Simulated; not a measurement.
# O4Cl2Cd2Bi2, PBE: a self-consistent calculation at fixed positions

Program: an electronic-structure code (development build), plane waves with its own PAW datasets. The cell is strained, with displaced atoms. It was generated, and needn't be a real material.

## Input

Lengths are in Å, energies in eV and positions fractional. Keys for the starting density, mixing and convergence are left out.

```yaml
crystal:
  lattice:
    - [7.647748, 0.041997, -0.027589]
    - [0.022913, 4.283764, -0.050405]
    - [-1.242215, -0.078993, 6.068782]
  atoms:
    - { symbol: O, position: [0.889277, 0.221825, 0.490659] }
    - { symbol: O, position: [0.160662, 0.76397, 0.529987] }
    - { symbol: O, position: [0.385075, 0.245179, 0.538262] }
    - { symbol: O, position: [0.590715, 0.726259, 0.452435] }
    - { symbol: Cl, position: [0.8516, 0.735248, 0.053417] }
    - { symbol: Cl, position: [0.163325, 0.249366, 0.946495] }
    - { symbol: Cd, position: [0.90292, 0.681603, 0.681799] }
    - { symbol: Cd, position: [0.113469, 0.27213, 0.324719] }
    - { symbol: Bi, position: [0.62398, 0.22626, 0.325796] }
    - { symbol: Bi, position: [0.413727, 0.712076, 0.644206] }
kpoints:
  mp_grid: { grid: [3, 4, 3], shift: [0.5, 0.0, 0.0] }
magnetization:
  spin_polarized: false
scf:
  occupations: { method: fermi_dirac }
  lower_state_search: "off"
hamiltonian:
  pseudopotentials: { kind: paw }
  xc: pbe
basis:
  ecutwfc: 420
```

## Result

- Free energy: -45730.4868 eV per cell, -4573.0487 eV per atom (its zero depends on the PAW datasets)
- Energy extrapolated to zero smearing: -45730.4868 eV per cell
- Valence electrons: 108
- k-points at the start of the run: 19
- Spin: not polarised

Electrons near each atom are the smooth valence density's integral over a sphere (radii in Å: O 0.95, Cl 1.28, Cd 1.40, Bi 1.40). The spheres may overlap, only waves up to 11 Å⁻¹ are summed, and the values aren't ionic charges.

| Atom | Electrons |
|---|---|
| O 1 | 5.63 |
| O 2 | 5.69 |
| O 3 | 5.68 |
| O 4 | 5.74 |
| Cl 5 | 6.23 |
| Cl 6 | 6.22 |
| Cd 7 | 18.59 |
| Cd 8 | 18.70 |
| Bi 9 | 12.72 |
| Bi 10 | 13.28 |

Long-wave Fourier components of the smooth valence density, as its integral over the cell times exp(-iG·r), in electrons:

| h k l | d, Å | Re | Im |
|---|---|---|---|
| 1 0 0 | 7.487 | 13.9 | -1.43 |
| 0 0 1 | 6.063 | -39.4 | -0.43 |
| 1 0 -1 | 5.266 | 6.48 | 1.29 |
| 1 0 1 | 4.302 | 3.01 | 3.48 |
| 0 1 0 | 4.283 | -9.49 | -1.44 |
| 2 0 0 | 3.743 | 10.1 | -0.76 |
| 1 1 0 | 3.727 | -17.1 | -3.33 |
| 1 -1 0 | 3.708 | 7.82 | 1.77 |
| 0 1 -1 | 3.538 | 39.3 | 6.07 |
| 2 0 -1 | 3.522 | 28.7 | -5.43 |
| 0 1 1 | 3.460 | -32.7 | -6.30 |
| 1 1 -1 | 3.363 | -0.39 | 4.46 |
| 1 -1 -1 | 3.283 | -7.14 | -2.81 |
| 1 -1 1 | 3.056 | 18.8 | -4.82 |

This state isn't known to be the ground state.
